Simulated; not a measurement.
# O6Ho2H6, PBE: a self-consistent calculation at fixed positions

Program: an electronic-structure code (development build), plane waves with its own PAW datasets. The cell is disordered. It was generated, and needn't be a real material.

## Input

Lengths are in Å, energies in eV and positions fractional. Keys for the starting density, mixing and convergence are left out.

```yaml
crystal:
  lattice:
    - [6.134485, -0.305389, -1.298191]
    - [0.452832, 5.225868, -0.942704]
    - [1.504596, 0.183351, 3.949747]
  atoms:
    - { symbol: O, position: [0.594484, 0.680161, 0.208487] }
    - { symbol: O, position: [0.965047, 0.466862, 0.319347] }
    - { symbol: O, position: [0.483741, 0.525994, 0.874718] }
    - { symbol: O, position: [0.372452, 0.663879, 0.549755] }
    - { symbol: O, position: [0.797869, 0.297548, 0.604949] }
    - { symbol: O, position: [0.196102, 0.478689, 0.935047] }
    - { symbol: Ho, position: [0.955963, 0.930772, 0.082893] }
    - { symbol: Ho, position: [0.405835, 0.15279, 0.433231] }
    - { symbol: H, position: [0.021044, 0.394147, 0.663726] }
    - { symbol: H, position: [0.670924, 0.103693, 0.802272] }
    - { symbol: H, position: [0.855028, 0.462072, 0.905017] }
    - { symbol: H, position: [0.566908, 0.898231, 0.867325] }
    - { symbol: H, position: [0.070676, 0.623621, 0.602249] }
    - { symbol: H, position: [0.783037, 0.703157, 0.541916] }
kpoints:
  mp_grid: { grid: [3, 4, 4], shift: [0.0, 0.5, 0.0] }
magnetization:
  spin_polarized: false
scf:
  occupations: { method: fermi_dirac }
  lower_state_search: "off"
hamiltonian:
  pseudopotentials: { kind: paw }
  xc: pbe
basis:
  ecutwfc: 420
```

## Result

- Free energy: -26113.8577 eV per cell, -1865.2755 eV per atom (its zero depends on the PAW datasets)
- Energy extrapolated to zero smearing: -26113.1258 eV per cell
- Valence electrons: 84
- k-points at the start of the run: 24
- Spin: not polarised

Electrons near each atom are the smooth valence density's integral over a sphere (radii in Å: O 0.95, Ho 1.40, H 0.66). The spheres may overlap, only waves up to 11 Å⁻¹ are summed, and the values aren't ionic charges.

| Atom | Electrons |
|---|---|
| O 1 | 5.36 |
| O 2 | 5.40 |
| O 3 | 5.34 |
| O 4 | 5.35 |
| O 5 | 5.46 |
| O 6 | 5.38 |
| Ho 7 | 18.82 |
| Ho 8 | 18.79 |
| H 9 | 0.53 |
| H 10 | 0.56 |
| H 11 | 0.47 |
| H 12 | 0.52 |
| H 13 | 0.49 |
| H 14 | 0.48 |

Long-wave Fourier components of the smooth valence density, as its integral over the cell times exp(-iG·r), in electrons:

| h k l | d, Å | Re | Im |
|---|---|---|---|
| 1 0 0 | 6.181 | -1.60 | -3.11 |
| 0 1 0 | 5.286 | 2.36 | -2.82 |
| 1 1 0 | 4.203 | 1.01 | 9.79 |
| 0 0 1 | 4.158 | -2.58 | -10.9 |
| 1 -1 0 | 3.854 | 9.80 | -4.18 |
| 1 0 1 | 3.738 | 22.0 | 2.12 |
| 0 1 -1 | 3.449 | -0.77 | 27.7 |
| 1 0 -1 | 3.220 | 17.5 | 11.5 |
| 1 -1 1 | 3.114 | 12.2 | 4.12 |
| 0 1 1 | 3.113 | 4.49 | 5.76 |
| 2 0 0 | 3.090 | 20.1 | 22.1 |
| 1 1 1 | 2.994 | 17.4 | 17.5 |
| 1 1 -1 | 2.919 | 15.6 | -0.30 |
| 2 1 0 | 2.776 | 17.6 | 16.4 |

This state isn't known to be the ground state.
